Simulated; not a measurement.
# MoCl6, HSE06: a self-consistent calculation at fixed positions

Program: an electronic-structure code (development build), plane waves with its own PAW datasets. The cell is a crystal's, with a point defect. It was generated, and needn't be a real material.

## Input

Lengths are in Å, energies in eV and positions fractional. Keys for the starting density, mixing and convergence are left out.

```yaml
crystal:
  lattice:
    - [3.11632, 5.023887, 0.030636]
    - [3.139772, -5.038547, 0.024103]
    - [4.188525, -0.013956, -6.264262]
  atoms:
    - { symbol: Mo, position: [0.88845, 0.152028, 0.983157] }
    - { symbol: Cl, position: [0.659086, 0.351444, 0.798008] }
    - { symbol: Cl, position: [0.667693, 0.33486, 0.209974] }
    - { symbol: Cl, position: [0.322142, 0.676374, 0.209954] }
    - { symbol: Cl, position: [0.396135, 0.668425, 0.761849] }
    - { symbol: Cl, position: [0.021803, 0.016185, 0.734139] }
    - { symbol: Cl, position: [0.009764, 0.022149, 0.282006] }
kpoints:
  mp_grid: { grid: [2, 2, 2], shift: [0, 0, 0] }
magnetization:
  spin_polarized: false
scf:
  occupations: { method: fermi_dirac }
hamiltonian:
  pseudopotentials: { kind: paw }
  xc: hse06
basis:
  ecutwfc: 420
```

## Result

The hybrid ran on the mesh above. Its free energy and density were then corrected to a 4×4×3 mesh, by adding the change that a PBE run showed between the two meshes.

- Free energy: -11439.0296 eV per cell, -1634.1471 eV per atom (its zero depends on the PAW datasets)
- Valence electrons: 56
- k-points at the start of the run: 8
- Spin: not polarised

Electrons near each atom are the smooth valence density's integral over a sphere (radii in Å: Mo 1.40, Cl 1.28). The spheres may overlap, only waves up to 11 Å⁻¹ are summed, and the values aren't ionic charges.

| Atom | Electrons |
|---|---|
| Mo 1 | 11.86 |
| Cl 2 | 6.07 |
| Cl 3 | 6.08 |
| Cl 4 | 6.02 |
| Cl 5 | 6.03 |
| Cl 6 | 6.10 |
| Cl 7 | 6.02 |

Long-wave Fourier components of the smooth valence density, as its integral over the cell times exp(-iG·r), in electrons:

| h k l | d, Å | Re | Im |
|---|---|---|---|
| 0 0 1 | 6.301 | 15.0 | 1.28 |
| 0 1 1 | 5.119 | 2.42 | -9.40 |
| 1 0 1 | 5.097 | 2.44 | 6.73 |
| 1 -1 0 | 5.031 | 0.97 | 10.7 |
| 0 1 0 | 4.647 | 5.39 | -9.06 |
| 1 0 0 | 4.635 | 6.12 | 6.63 |
| 1 -1 -1 | 3.934 | -2.67 | 5.25 |
| 1 -1 1 | 3.929 | -5.16 | 10.7 |
| 0 1 2 | 3.527 | 7.42 | -4.63 |
| 1 0 2 | 3.518 | 4.04 | 8.17 |
| 0 0 2 | 3.150 | -12.5 | 1.46 |
| 1 1 1 | 3.089 | 11.3 | -1.38 |
| 0 1 -1 | 3.089 | 1.37 | -6.63 |
| 1 0 -1 | 3.086 | 4.11 | 6.35 |

This state isn't known to be the ground state.
